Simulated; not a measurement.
# H7Cl2N4Zn, r2SCAN: a self-consistent calculation at fixed positions

Program: an electronic-structure code (development build), plane waves with its own PAW datasets. The cell is a crystal's, with a point defect. It was generated, and needn't be a real material.

## Input

Lengths are in Å, energies in eV and positions fractional. Keys for the starting density, mixing and convergence are left out.

```yaml
crystal:
  lattice:
    - [4.633998, 4.082707, -0.042248]
    - [4.657474, -4.109354, -0.015821]
    - [1.168565, 0.01, -4.079977]
  atoms:
    - { symbol: H, position: [0.316769, 0.000318, 0.490582] }
    - { symbol: H, position: [0.997554, 0.680698, 0.545522] }
    - { symbol: H, position: [0.994072, 0.315278, 0.472049] }
    - { symbol: Cl, position: [0.288582, 0.282668, 0.00692] }
    - { symbol: Cl, position: [0.718962, 0.712895, 0.024385] }
    - { symbol: "N", position: [0.237865, 0.854612, 0.608927] }
    - { symbol: "N", position: [0.13554, 0.75229, 0.38804] }
    - { symbol: "N", position: [0.767512, 0.15147, 0.380827] }
    - { symbol: "N", position: [0.857156, 0.244789, 0.605516] }
    - { symbol: H, position: [0.379691, 0.734266, 0.690259] }
    - { symbol: H, position: [0.260848, 0.618845, 0.350674] }
    - { symbol: H, position: [0.617025, 0.257012, 0.339973] }
    - { symbol: H, position: [0.723156, 0.400423, 0.668324] }
    - { symbol: Zn, position: [0.990094, 0.004403, 0.99883] }
kpoints:
  mp_grid: { grid: [3, 3, 5], shift: [0.5, 0.5, 0.5] }
magnetization:
  spin_polarized: false
scf:
  occupations: { method: fermi_dirac, width: 0.0257 }
  lower_state_search: "off"
hamiltonian:
  pseudopotentials: { kind: paw }
  xc: r2scan
total_charge: -2
basis:
  ecutwfc: 500
```

## Result

- Free energy: -7137.5445 eV per cell, -509.8246 eV per atom (its zero depends on the PAW datasets)
- Energy extrapolated to zero smearing: -7137.5395 eV per cell
- Valence electrons: 55
- k-points at the start of the run: 23
- Spin: not polarised

Electrons near each atom are the smooth valence density's integral over a sphere (radii in Å: H 0.66, Cl 1.28, N 1.02, Zn 1.40). The spheres may overlap, only waves up to 11 Å⁻¹ are summed, and the values aren't ionic charges.

| Atom | Electrons |
|---|---|
| H 1 | 0.89 |
| H 2 | 0.92 |
| H 3 | 1.02 |
| Cl 4 | 6.29 |
| Cl 5 | 6.29 |
| N 6 | 5.31 |
| N 7 | 5.37 |
| N 8 | 5.25 |
| N 9 | 5.40 |
| H 10 | 0.78 |
| H 11 | 0.88 |
| H 12 | 0.86 |
| H 13 | 0.69 |
| Zn 14 | 11.28 |

Long-wave Fourier components of the smooth valence density, as its integral over the cell times exp(-iG·r), in electrons:

| h k l | d, Å | Re | Im |
|---|---|---|---|
| 0 1 0 | 6.054 | 12.6 | -0.49 |
| 1 0 0 | 6.011 | 14.6 | 0.37 |
| 1 1 0 | 4.458 | 15.5 | -0.22 |
| 1 -1 0 | 4.096 | 4.83 | -0.16 |
| 0 0 1 | 4.072 | 3.64 | -1.10 |
| 1 0 1 | 3.725 | 4.17 | 0.96 |
| 0 1 1 | 3.715 | 4.64 | -0.13 |
| 1 1 1 | 3.544 | -1.50 | 1.59 |
| 0 1 -1 | 3.121 | 3.67 | -0.31 |
| 1 0 -1 | 3.103 | 1.41 | 0.97 |
| 0 2 0 | 3.027 | -7.85 | -0.78 |
| 2 0 0 | 3.005 | -6.24 | 1.81 |
| 1 -1 1 | 2.897 | 23.9 | 0.67 |
| 1 -1 -1 | 2.878 | 23.2 | 1.33 |

This state isn't known to be the ground state.
